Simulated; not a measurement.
# Ho4Sn2Ge4, PBE: a self-consistent calculation at fixed positions

Program: an electronic-structure code (development build), plane waves with its own PAW datasets. The cell is a known structure type with other elements put in, then strained and with its atoms displaced. It was generated, and needn't be a real material.

## Input

Lengths are in Å, energies in eV and positions fractional. Keys for the starting density, mixing and convergence are left out.

```yaml
crystal:
  lattice:
    - [7.655752, -0.002177, -0.113039]
    - [-0.002177, 7.218062, -0.216367]
    - [-0.064807, -0.124047, 4.077458]
  atoms:
    - { symbol: Ho, position: [0.174011, 0.686121, 0.557474], spin: 4.0 }
    - { symbol: Ho, position: [0.312568, 0.231026, 0.463614], spin: 4.0 }
    - { symbol: Ho, position: [0.783175, 0.347701, 0.535542], spin: 4.0 }
    - { symbol: Ho, position: [0.686956, 0.820806, 0.558731], spin: 4.0 }
    - { symbol: Sn, position: [0.056465, 0.012222, 0.028116] }
    - { symbol: Sn, position: [0.504672, 0.491691, 0.083541] }
    - { symbol: Ge, position: [0.383868, 0.937956, 0.018055] }
    - { symbol: Ge, position: [0.165359, 0.359909, 0.989362] }
    - { symbol: Ge, position: [0.577591, 0.146671, 0.866019] }
    - { symbol: Ge, position: [0.878639, 0.598503, 0.945051] }
kpoints:
  mp_grid: { grid: [3, 3, 5], shift: [0.5, 0.5, 0.5] }
magnetization:
  spin_polarized: true
scf:
  occupations: { method: fermi_dirac }
hamiltonian:
  pseudopotentials: { kind: paw }
  xc: pbe
basis:
  ecutwfc: 420
```

## Result

- Free energy: -74507.5215 eV per cell, -7450.7521 eV per atom (its zero depends on the PAW datasets)
- Energy extrapolated to zero smearing: -74507.2909 eV per cell
- Valence electrons: 168
- k-points at the start of the run: 23
- Spin: collinear
- Total spin moment of the cell: about 14.2 μB

Electrons near each atom are the smooth valence density's integral over a sphere (radii in Å: Ho 1.40, Sn 1.40, Ge 1.40). The spheres may overlap, only waves up to 11 Å⁻¹ are summed, and the values aren't ionic charges. The spin moments are the program's own, from other spheres that don't overlap.

| Atom | Electrons | Spin moment, μB |
|---|---|---|
| Ho 1 | 18.87 | 3.52 |
| Ho 2 | 19.35 | 3.55 |
| Ho 3 | 19.10 | 3.49 |
| Ho 4 | 18.92 | 3.47 |
| Sn 5 | 12.38 | 0.00 |
| Sn 6 | 12.40 | 0.00 |
| Ge 7 | 13.26 | 0.00 |
| Ge 8 | 13.31 | -0.01 |
| Ge 9 | 13.39 | -0.01 |
| Ge 10 | 13.15 | 0.00 |

Long-wave Fourier components of the smooth valence density, as its integral over the cell times exp(-iG·r), in electrons:

| h k l | d, Å | Re | Im |
|---|---|---|---|
| 1 0 0 | 7.653 | -7.98 | -7.18 |
| 0 1 0 | 7.208 | -7.01 | -9.34 |
| 1 -1 0 | 5.252 | -4.96 | -17.7 |
| 1 1 0 | 5.242 | -21.1 | 3.01 |
| 0 0 1 | 4.071 | -2.19 | 16.3 |
| 2 0 0 | 3.826 | -25.5 | -10.2 |
| 1 0 -1 | 3.640 | 14.4 | -12.6 |
| 0 1 -1 | 3.640 | 12.3 | -5.44 |
| 0 2 0 | 3.604 | -14.9 | 8.73 |
| 1 0 1 | 3.549 | -13.0 | -7.70 |
| 0 1 1 | 3.456 | 0.79 | -2.81 |
| 2 -1 0 | 3.383 | -0.39 | -8.86 |
| 2 1 0 | 3.377 | 21.7 | -2.39 |
| 1 1 -1 | 3.321 | 9.03 | -2.96 |

This state isn't known to be the ground state. An open f shell has many self-consistent states, and a run often ends in a higher one.
